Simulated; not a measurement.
# SrCd, r2SCAN: a self-consistent calculation at fixed positions

Program: an electronic-structure code (development build), plane waves with its own PAW datasets. The cell matches entry 2310286 of the Crystallography Open Database, at 1.001 times its volume per atom.

## Input

Lengths are in Å, energies in eV and positions fractional. Keys for the starting density, mixing and convergence are left out.

```yaml
crystal:
  lattice:
    - [4.00395078, 0.0, 0.0]
    - [0.0, 4.00395078, 0.0]
    - [0.0, 0.0, 4.00395078]
  atoms:
    - { symbol: Sr, position: [0.5, 0.5, 0.5] }
    - { symbol: Cd, position: [0.0, 0.0, 0.0] }
kpoints:
  mp_grid: { grid: [5, 5, 5], shift: [0.0, 0.0, 0.0] }
magnetization:
  spin_polarized: false
scf:
  occupations: { method: tetrahedron }
  lower_state_search: "off"
hamiltonian:
  pseudopotentials: { kind: paw }
  xc: r2scan
basis:
  ecutwfc: 500
```

## Result

- Free energy: -11824.0189 eV per cell, -5912.0095 eV per atom (its zero depends on the PAW datasets)
- Valence electrons: 30
- k-points at the start of the run: 10
- Spin: not polarised

Electrons near each atom are the smooth valence density's integral over a sphere (radii in Å: Sr 1.40, Cd 1.40). The spheres may overlap, only waves up to 11 Å⁻¹ are summed, and the values aren't ionic charges.

| Atom | Electrons |
|---|---|
| Sr 1 | 8.02 |
| Cd 2 | 18.74 |

Long-wave Fourier components of the smooth valence density, as its integral over the cell times exp(-iG·r), in electrons:

| h k l | d, Å | Re | Im |
|---|---|---|---|
| 0 0 1 | 4.004 | 9.74 | 0.00 |
| 0 1 0 | 4.004 | 9.74 | 0.00 |
| 1 0 0 | 4.004 | 9.74 | 0.00 |
| 0 1 1 | 2.831 | 17.2 | 0.00 |
| 0 1 -1 | 2.831 | 17.2 | 0.00 |
| 1 0 1 | 2.831 | 17.2 | 0.00 |
| 1 0 -1 | 2.831 | 17.2 | 0.00 |
| 1 1 0 | 2.831 | 17.2 | 0.00 |
| 1 -1 0 | 2.831 | 17.2 | 0.00 |
| 1 1 1 | 2.312 | 7.54 | 0.00 |
| 1 1 -1 | 2.312 | 7.54 | 0.00 |
| 1 -1 1 | 2.312 | 7.54 | 0.00 |
| 1 -1 -1 | 2.312 | 7.54 | 0.00 |
| 0 0 2 | 2.002 | 11.6 | 0.00 |

This state isn't known to be the ground state.
